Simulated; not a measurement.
# K4Ag2Sb2, PBE: a self-consistent calculation at fixed positions

Program: an electronic-structure code (development build), plane waves with its own PAW datasets. The cell is a known structure type with other elements put in, then strained and with its atoms displaced. It was generated, and needn't be a real material.

## Input

Lengths are in Å, energies in eV and positions fractional. Keys for the starting density, mixing and convergence are left out.

```yaml
crystal:
  lattice:
    - [5.539886, 4.759308, 0.101818]
    - [5.354029, -4.540786, -0.047435]
    - [-0.033787, -0.109027, -6.243307]
  atoms:
    - { symbol: K, position: [0.659423, 0.99487, 0.717741] }
    - { symbol: K, position: [0.334909, 0.032631, 0.272584] }
    - { symbol: K, position: [0.979624, 0.669612, 0.253523] }
    - { symbol: K, position: [0.015892, 0.326408, 0.752021] }
    - { symbol: Ag, position: [0.513507, 0.519626, 0.000214] }
    - { symbol: Ag, position: [0.507241, 0.505766, 0.512205] }
    - { symbol: Sb, position: [0.21909, 0.784843, 0.753817] }
    - { symbol: Sb, position: [0.801886, 0.19119, 0.268464] }
kpoints:
  mp_grid: { grid: [3, 3, 3], shift: [0.5, 0.5, 0.0] }
magnetization:
  spin_polarized: false
scf:
  occupations: { method: fermi_dirac, width: 0.044 }
  lower_state_search: "off"
hamiltonian:
  pseudopotentials: { kind: paw }
  xc: pbe
basis:
  ecutwfc: 420
```

## Result

- Free energy: -34303.3744 eV per cell, -4287.9218 eV per atom (its zero depends on the PAW datasets)
- Energy extrapolated to zero smearing: -34303.3744 eV per cell
- Valence electrons: 104
- k-points at the start of the run: 14
- Spin: not polarised

Electrons near each atom are the smooth valence density's integral over a sphere (radii in Å: K 1.40, Ag 1.40, Sb 1.40). The spheres may overlap, only waves up to 11 Å⁻¹ are summed, and the values aren't ionic charges.

| Atom | Electrons |
|---|---|
| K 1 | 7.83 |
| K 2 | 7.82 |
| K 3 | 7.82 |
| K 4 | 7.82 |
| Ag 5 | 17.87 |
| Ag 6 | 17.86 |
| Sb 7 | 13.02 |
| Sb 8 | 13.02 |

Long-wave Fourier components of the smooth valence density, as the integral over the cell of the density times exp(-iG·r), in electrons:

| h k l | d, Å | Re | Im |
|---|---|---|---|
| 1 0 0 | 7.210 | -20.8 | 1.93 |
| 0 1 0 | 6.932 | -19.0 | 1.93 |
| 0 0 1 | 6.240 | -3.81 | 1.27 |
| 1 1 0 | 5.444 | 41.1 | -4.19 |
| 1 0 -1 | 4.795 | -12.5 | 1.54 |
| 0 1 1 | 4.682 | -15.0 | 0.22 |
| 1 0 1 | 4.646 | 13.8 | -4.12 |
| 1 -1 0 | 4.645 | 0.94 | 2.75 |
| 0 1 -1 | 4.595 | 9.68 | 5.53 |
| 1 1 -1 | 4.121 | -1.42 | -4.71 |
| 1 1 1 | 4.083 | 1.57 | -0.32 |
| 1 -1 -1 | 3.787 | 12.5 | 1.40 |
| 1 -1 1 | 3.668 | -8.99 | -1.82 |
| 2 0 0 | 3.605 | 16.7 | -1.26 |

This state isn't known to be the ground state.
